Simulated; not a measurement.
# O12Cr4Hg4, PBE: a self-consistent calculation at fixed positions

Program: an electronic-structure code (development build), plane waves with its own PAW datasets. The cell is a known structure type with other elements put in, at an estimated volume. It was generated, and needn't be a real material.

## Input

Lengths are in Å, energies in eV and positions fractional. Keys for the starting density, mixing and convergence are left out.

```yaml
crystal:
  lattice:
    - [5.24446881, 9.08368456, 0.0]
    - [-2.6222344, 4.54184228, 0.0]
    - [-2.6222344, 1.51394381, 4.42199614]
  atoms:
    - { symbol: O, position: [0.3325, 0.085, 0.75] }
    - { symbol: O, position: [0.8325, 0.085, 0.75] }
    - { symbol: O, position: [0.125, 0.915, 0.75] }
    - { symbol: O, position: [0.625, 0.915, 0.75] }
    - { symbol: O, position: [0.4175, 0.5, 0.75] }
    - { symbol: O, position: [0.9175, 0.5, 0.75] }
    - { symbol: O, position: [0.375, 0.085, 0.25] }
    - { symbol: O, position: [0.875, 0.085, 0.25] }
    - { symbol: O, position: [0.1675, 0.915, 0.25] }
    - { symbol: O, position: [0.6675, 0.915, 0.25] }
    - { symbol: O, position: [0.0825, 0.5, 0.25] }
    - { symbol: O, position: [0.5825, 0.5, 0.25] }
    - { symbol: Cr, position: [0.0, 0.0, 0.0] }
    - { symbol: Cr, position: [0.5, 0.0, 0.0] }
    - { symbol: Cr, position: [0.25, 0.0, 0.5] }
    - { symbol: Cr, position: [0.75, 0.0, 0.5] }
    - { symbol: Hg, position: [0.125, 0.5, 0.75] }
    - { symbol: Hg, position: [0.625, 0.5, 0.75] }
    - { symbol: Hg, position: [0.375, 0.5, 0.25] }
    - { symbol: Hg, position: [0.875, 0.5, 0.25] }
kpoints:
  mp_grid: { grid: [2, 5, 4], shift: [0.0, 0.0, 0.5] }
magnetization:
  spin_polarized: true
scf:
  occupations: { method: fermi_dirac }
hamiltonian:
  pseudopotentials: { kind: paw }
  xc: pbe
basis:
  ecutwfc: 420
```

## Result

- Free energy: -75565.7270 eV per cell, -3778.2863 eV per atom (its zero depends on the PAW datasets)
- Energy extrapolated to zero smearing: -75565.5638 eV per cell
- Valence electrons: 208
- k-points at the start of the run: 20
- Spin: collinear

Electrons near each atom are the smooth valence density's integral over a sphere (radii in Å: O 0.95, Cr 1.40, Hg 1.40). The spheres may overlap, only waves up to 11 Å⁻¹ are summed, and the values aren't ionic charges. The spin moments are the program's own, from other spheres that don't overlap.

| Atom | Electrons | Spin moment, μB |
|---|---|---|
| O 1 | 5.69 | 0.03 |
| O 2 | 5.69 | 0.03 |
| O 3 | 5.69 | 0.03 |
| O 4 | 5.69 | 0.03 |
| O 5 | 5.69 | 0.03 |
| O 6 | 5.69 | 0.03 |
| O 7 | 5.69 | 0.03 |
| O 8 | 5.69 | 0.03 |
| O 9 | 5.69 | 0.03 |
| O 10 | 5.69 | 0.03 |
| O 11 | 5.69 | 0.03 |
| O 12 | 5.69 | 0.03 |
| Cr 13 | 14.50 | -1.70 |
| Cr 14 | 14.50 | -1.70 |
| Cr 15 | 14.50 | -1.70 |
| Cr 16 | 14.50 | -1.70 |
| Hg 17 | 18.61 | 0.00 |
| Hg 18 | 18.61 | 0.00 |
| Hg 19 | 18.61 | 0.00 |
| Hg 20 | 18.61 | 0.00 |

Long-wave Fourier components of the smooth valence density, as its integral over the cell times exp(-iG·r), in electrons:

| h k l | d, Å | Re | Im |
|---|---|---|---|
| 2 0 -1 | 3.748 | -2.08 | 0.00 |
| 2 1 1 | 3.748 | -2.08 | 0.00 |
| 0 1 0 | 3.748 | -2.08 | 0.00 |
| 0 1 2 | 2.678 | 67.2 | 0.00 |
| 2 1 -1 | 2.678 | 67.2 | 0.00 |
| 2 0 1 | 2.678 | 67.2 | 0.00 |
| 4 1 0 | 2.622 | 57.8 | 0.00 |
| 2 -1 -1 | 2.622 | 57.8 | 0.00 |
| 2 2 1 | 2.622 | 57.8 | 0.00 |
| 2 -1 -2 | 2.256 | 26.4 | 0.00 |
| 4 1 -1 | 2.256 | -26.4 | 0.00 |
| 2 2 0 | 2.256 | 26.4 | 0.00 |
| 2 2 2 | 2.256 | -26.4 | 0.00 |
| 2 -1 0 | 2.256 | -26.4 | 0.00 |

This state isn't known to be the ground state.
